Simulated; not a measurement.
# Ti4O6, PBE0: a self-consistent calculation at fixed positions

Program: an electronic-structure code (development build), plane waves with its own PAW datasets. The cell is strained, with displaced atoms. It was generated, and needn't be a real material.

## Input

Lengths are in Å, energies in eV and positions fractional. Keys for the starting density, mixing and convergence are left out.

```yaml
crystal:
  lattice:
    - [5.46548101, -0.07845495, 0.02047797]
    - [2.92463297, 4.47018558, -0.07867822]
    - [2.98311345, 1.46901656, 4.07671665]
  atoms:
    - { symbol: Ti, position: [0.10432241, 0.09524753, 0.10317419] }
    - { symbol: Ti, position: [0.41028235, 0.38243375, 0.41058321] }
    - { symbol: Ti, position: [0.90992516, 0.89044654, 0.89579384] }
    - { symbol: Ti, position: [0.59515896, 0.60491465, 0.6003175] }
    - { symbol: O, position: [0.70540659, 0.77742204, 0.26395448] }
    - { symbol: O, position: [0.24145673, 0.69937109, 0.80740495] }
    - { symbol: O, position: [0.79364579, 0.25371678, 0.67773294] }
    - { symbol: O, position: [0.29859271, 0.20053845, 0.75156788] }
    - { symbol: O, position: [0.76619935, 0.29410787, 0.18725797] }
    - { symbol: O, position: [0.19152253, 0.74997302, 0.30993483] }
kpoints:
  mp_grid: { grid: [3, 3, 3], shift: [0, 0, 0] }
magnetization:
  spin_polarized: false
scf:
  occupations: { method: fermi_dirac, width: 0.1069 }
hamiltonian:
  pseudopotentials: { kind: paw }
  xc: pbe0
basis:
  ecutwfc: 420
```

## Result

The hybrid ran on the mesh above. Its free energy and density were then corrected to a 4×4×5 mesh, by adding the change that a PBE run showed between the two meshes.

- Free energy: -13381.2065 eV per cell, -1338.1206 eV per atom (its zero depends on the PAW datasets)
- Valence electrons: 84
- k-points at the start of the run: 14
- Spin: not polarised

Electrons near each atom are the smooth valence density's integral over a sphere (radii in Å: Ti 1.40, O 0.95). The spheres may overlap, only waves up to 11 Å⁻¹ are summed, and the values aren't ionic charges.

| Atom | Electrons |
|---|---|
| Ti 1 | 16.20 |
| Ti 2 | 15.52 |
| Ti 3 | 15.50 |
| Ti 4 | 16.27 |
| O 5 | 6.66 |
| O 6 | 6.58 |
| O 7 | 6.28 |
| O 8 | 6.72 |
| O 9 | 6.47 |
| O 10 | 6.29 |

Long-wave Fourier components of the smooth valence density, as its integral over the cell times exp(-iG·r), in electrons:

| h k l | d, Å | Re | Im |
|---|---|---|---|
| 1 1 1 | 4.465 | -1.51 | -0.14 |
| 0 1 0 | 4.260 | -0.10 | 0.19 |
| 1 0 0 | 4.246 | 0.82 | -0.21 |
| 0 0 1 | 4.095 | -1.35 | 0.45 |
| 1 0 1 | 3.781 | 21.2 | -2.09 |
| 1 1 0 | 3.688 | 19.1 | -0.18 |
| 0 1 1 | 3.606 | 18.1 | 0.28 |
| 2 1 1 | 2.729 | -29.2 | -0.35 |
| 1 2 1 | 2.667 | -29.9 | -1.26 |
| 1 1 2 | 2.616 | -27.7 | -1.04 |
| 1 -1 0 | 2.603 | 17.4 | -2.61 |
| 0 1 -1 | 2.560 | 16.9 | 0.95 |
| 1 0 -1 | 2.498 | 16.6 | -0.32 |
| 2 1 2 | 2.325 | 1.53 | 0.04 |

This state isn't known to be the ground state.
